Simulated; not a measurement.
# O6HfMo2H6, revPBE: a self-consistent calculation at fixed positions

Program: an electronic-structure code (development build), plane waves with its own PAW datasets. The cell is a known structure type with other elements put in, at an estimated volume. It was generated, and needn't be a real material.

## Input

Lengths are in Å, energies in eV and positions fractional. Keys for the starting density, mixing and convergence are left out.

```yaml
crystal:
  lattice:
    - [2.95637691, 1.70686542, 4.66537122]
    - [-2.95637691, 1.70686542, 4.66537122]
    - [0.0, -3.41373185, 4.66537122]
  atoms:
    - { symbol: O, position: [0.587, 0.866, 0.29] }
    - { symbol: O, position: [0.29, 0.587, 0.866] }
    - { symbol: O, position: [0.866, 0.29, 0.587] }
    - { symbol: O, position: [0.413, 0.134, 0.71] }
    - { symbol: O, position: [0.71, 0.413, 0.134] }
    - { symbol: O, position: [0.134, 0.71, 0.413] }
    - { symbol: Hf, position: [0.5, 0.5, 0.5] }
    - { symbol: Mo, position: [0.8323, 0.8324, 0.8323] }
    - { symbol: Mo, position: [0.1677, 0.1676, 0.1677] }
    - { symbol: H, position: [0.64, 0.94, 0.37] }
    - { symbol: H, position: [0.37, 0.64, 0.94] }
    - { symbol: H, position: [0.94, 0.37, 0.64] }
    - { symbol: H, position: [0.36, 0.06, 0.63] }
    - { symbol: H, position: [0.63, 0.36, 0.06] }
    - { symbol: H, position: [0.06, 0.63, 0.36] }
kpoints:
  mp_grid: { grid: [4, 4, 4], shift: [0.0, 0.0, 0.0] }
magnetization:
  spin_polarized: false
scf:
  occupations: { method: gaussian, width: 0.0204 }
  lower_state_search: "off"
hamiltonian:
  pseudopotentials: { kind: paw }
  xc: revpbe
basis:
  ecutwfc: 420
```

## Result

- Free energy: -29156.1411 eV per cell, -1943.7427 eV per atom (its zero depends on the PAW datasets)
- Energy extrapolated to zero smearing: -29156.1392 eV per cell
- Valence electrons: 96
- k-points at the start of the run: 36
- Spin: not polarised

Electrons near each atom are the smooth valence density's integral over a sphere (radii in Å: O 0.95, Hf 1.40, Mo 1.40, H 0.66). The spheres may overlap, only waves up to 11 Å⁻¹ are summed, and the values aren't ionic charges.

| Atom | Electrons |
|---|---|
| O 1 | 5.90 |
| O 2 | 5.90 |
| O 3 | 5.90 |
| O 4 | 5.90 |
| O 5 | 5.90 |
| O 6 | 5.90 |
| Hf 7 | 24.62 |
| Mo 8 | 12.34 |
| Mo 9 | 12.34 |
| H 10 | 1.05 |
| H 11 | 1.05 |
| H 12 | 1.05 |
| H 13 | 1.05 |
| H 14 | 1.05 |
| H 15 | 1.05 |

Long-wave Fourier components of the smooth valence density, as its integral over the cell times exp(-iG·r), in electrons:

| h k l | d, Å | Re | Im |
|---|---|---|---|
| 0 0 1 | 4.809 | -16.1 | 0.00 |
| 0 1 0 | 4.809 | -16.1 | 0.00 |
| 1 0 0 | 4.809 | -16.1 | 0.00 |
| 1 1 1 | 4.665 | -40.0 | 0.00 |
| 1 1 0 | 4.133 | 13.1 | 0.00 |
| 0 1 1 | 4.133 | 13.1 | 0.00 |
| 1 0 1 | 4.133 | 13.1 | 0.00 |
| 1 0 -1 | 2.956 | 19.3 | 0.00 |
| 0 1 -1 | 2.956 | 19.3 | 0.00 |
| 1 -1 0 | 2.956 | 19.3 | 0.00 |
| 1 1 2 | 2.889 | 6.99 | 0.00 |
| 1 2 1 | 2.889 | 6.98 | 0.00 |
| 2 1 1 | 2.889 | 6.99 | 0.00 |
| 1 1 -1 | 2.518 | -3.61 | 0.00 |

This state isn't known to be the ground state.
